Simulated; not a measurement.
# PdCl4K2, r2SCAN: a self-consistent calculation at fixed positions

Program: an electronic-structure code (development build), plane waves with its own PAW datasets. The cell is a slab in vacuum. It was generated, and needn't be a real material.

## Input

Lengths are in Å, energies in eV and positions fractional. Keys for the starting density, mixing and convergence are left out.

```yaml
crystal:
  lattice:
    - [4.331382, 0.0, 0.0]
    - [0.465797, -7.087209, 0.0]
    - [0.0, 0.0, 19.599506]
  atoms:
    - { symbol: Pd, position: [0.022204, 0.984193, 0.229379] }
    - { symbol: Cl, position: [0.035864, 0.219115, 0.309372] }
    - { symbol: Cl, position: [0.022558, 0.221649, 0.150097] }
    - { symbol: Cl, position: [0.047938, 0.76295, 0.151152] }
    - { symbol: Cl, position: [0.025375, 0.753666, 0.313071] }
    - { symbol: K, position: [0.514849, 0.002906, 0.052971] }
    - { symbol: K, position: [0.531776, 0.471064, 0.228582] }
kpoints:
  mp_grid: { grid: [4, 3, 1], shift: [0.5, 0.5, 0.0] }
magnetization:
  spin_polarized: false
scf:
  occupations: { method: fermi_dirac }
  lower_state_search: "off"
hamiltonian:
  pseudopotentials: { kind: paw }
  xc: r2scan
basis:
  ecutwfc: 500
```

## Result

- Free energy: -14414.1584 eV per cell, -2059.1655 eV per atom (its zero depends on the PAW datasets)
- Energy extrapolated to zero smearing: -14414.1582 eV per cell
- Valence electrons: 64
- k-points at the start of the run: 6
- Spin: not polarised

Electrons near each atom are the smooth valence density's integral over a sphere (radii in Å: Pd 1.40, Cl 1.28, K 1.40). The spheres may overlap, only waves up to 11 Å⁻¹ are summed, and the values aren't ionic charges.

| Atom | Electrons |
|---|---|
| Pd 1 | 17.52 |
| Cl 2 | 6.24 |
| Cl 3 | 6.29 |
| Cl 4 | 6.34 |
| Cl 5 | 6.20 |
| K 6 | 7.79 |
| K 7 | 7.81 |

Long-wave Fourier components of the smooth valence density, as its integral over the cell times exp(-iG·r), in electrons:

| h k l | d, Å | Re | Im |
|---|---|---|---|
| 0 0 1 | 19.599 | 14.4 | -53.5 |
| 0 0 2 | 9.800 | -32.0 | -15.1 |
| 0 1 0 | 7.087 | 19.4 | 0.29 |
| 0 1 1 | 6.665 | 8.92 | -13.9 |
| 0 1 -1 | 6.665 | 8.26 | 13.4 |
| 0 0 3 | 6.533 | -5.71 | 16.7 |
| 0 1 2 | 5.743 | -4.18 | -7.48 |
| 0 1 -2 | 5.743 | -3.66 | 6.84 |
| 0 0 4 | 4.900 | 11.9 | -0.21 |
| 0 1 3 | 4.804 | 0.28 | 1.78 |
| 0 1 -3 | 4.804 | 0.49 | -1.78 |
| 1 0 0 | 4.322 | 21.2 | -4.27 |
| 1 0 1 | 4.221 | -6.93 | -22.6 |
| 1 0 -1 | 4.221 | 1.15 | 22.4 |

This state isn't known to be the ground state.
